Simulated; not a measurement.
# O6CaK2W, r2SCAN: a self-consistent calculation at fixed positions

Program: an electronic-structure code (development build), plane waves with its own PAW datasets. The cell is a slab in vacuum. It was generated, and needn't be a real material.

## Input

Lengths are in Å, energies in eV and positions fractional. Keys for the starting density, mixing and convergence are left out.

```yaml
crystal:
  lattice:
    - [5.893035, 0.0, 0.0]
    - [2.99049, 5.109274, 0.0]
    - [0.0, 0.0, 15.754903]
  atoms:
    - { symbol: O, position: [0.085286, 0.141758, 0.115428] }
    - { symbol: O, position: [0.60743, 0.116473, 0.096927] }
    - { symbol: O, position: [0.517285, 0.441794, 0.25517] }
    - { symbol: O, position: [0.988357, 0.478231, 0.272273] }
    - { symbol: Ca, position: [0.306054, 0.298869, 0.185982] }
    - { symbol: K, position: [0.968594, 0.962409, 0.263056] }
    - { symbol: K, position: [0.638168, 0.620863, 0.109389] }
    - { symbol: W, position: [0.961092, 0.962708, 0.033305] }
    - { symbol: O, position: [0.11324, 0.668521, 0.099998] }
    - { symbol: O, position: [0.487136, 0.925412, 0.262109] }
kpoints:
  mp_grid: { grid: [4, 4, 1], shift: [0.0, 0.5, 0.0] }
magnetization:
  spin_polarized: true
scf:
  occupations: { method: gaussian, width: 0.0287 }
hamiltonian:
  pseudopotentials: { kind: paw }
  xc: r2scan
basis:
  ecutwfc: 500
```

## Result

- Free energy: -18707.5247 eV per cell, -1870.7525 eV per atom (its zero depends on the PAW datasets)
- Energy extrapolated to zero smearing: -18707.5232 eV per cell
- Valence electrons: 78
- k-points at the start of the run: 8
- Spin: collinear
- Total spin moment of the cell: about 2.0 μB

Electrons near each atom are the smooth valence density's integral over a sphere (radii in Å: O 0.95, Ca 1.40, K 1.40, W 1.40). The spheres may overlap, only waves up to 11 Å⁻¹ are summed, and the values aren't ionic charges. The spin moments are the program's own, from other spheres that don't overlap.

| Atom | Electrons | Spin moment, μB |
|---|---|---|
| O 1 | 5.58 | 0.01 |
| O 2 | 5.58 | 0.04 |
| O 3 | 5.36 | 1.00 |
| O 4 | 5.32 | 1.11 |
| Ca 5 | 9.00 | 0.02 |
| K 6 | 7.83 | 0.00 |
| K 7 | 7.85 | 0.00 |
| W 8 | 12.46 | -0.46 |
| O 9 | 5.67 | 0.02 |
| O 10 | 5.30 | 1.17 |

Long-wave Fourier components of the smooth valence density, as its integral over the cell times exp(-iG·r), in electrons:

| h k l | d, Å | Re | Im |
|---|---|---|---|
| 0 0 1 | 15.755 | 35.6 | -54.8 |
| 0 0 2 | 7.878 | -14.1 | -31.9 |
| 0 0 3 | 5.252 | -2.62 | -2.29 |
| 1 1 0 | 5.124 | 5.48 | 8.42 |
| 0 1 0 | 5.109 | 8.87 | -2.05 |
| 1 0 0 | 5.086 | 9.13 | -0.52 |
| 1 1 1 | 4.873 | 11.3 | 7.69 |
| 1 1 -1 | 4.873 | 3.60 | 4.48 |
| 0 1 1 | 4.860 | 5.04 | -0.21 |
| 0 1 -1 | 4.860 | 13.0 | 1.40 |
| 1 0 1 | 4.840 | 5.30 | 0.02 |
| 1 0 -1 | 4.840 | 10.8 | 2.45 |
| 1 1 2 | 4.295 | 13.6 | 1.50 |
| 1 1 -2 | 4.295 | 6.63 | 3.10 |

This state isn't known to be the ground state.
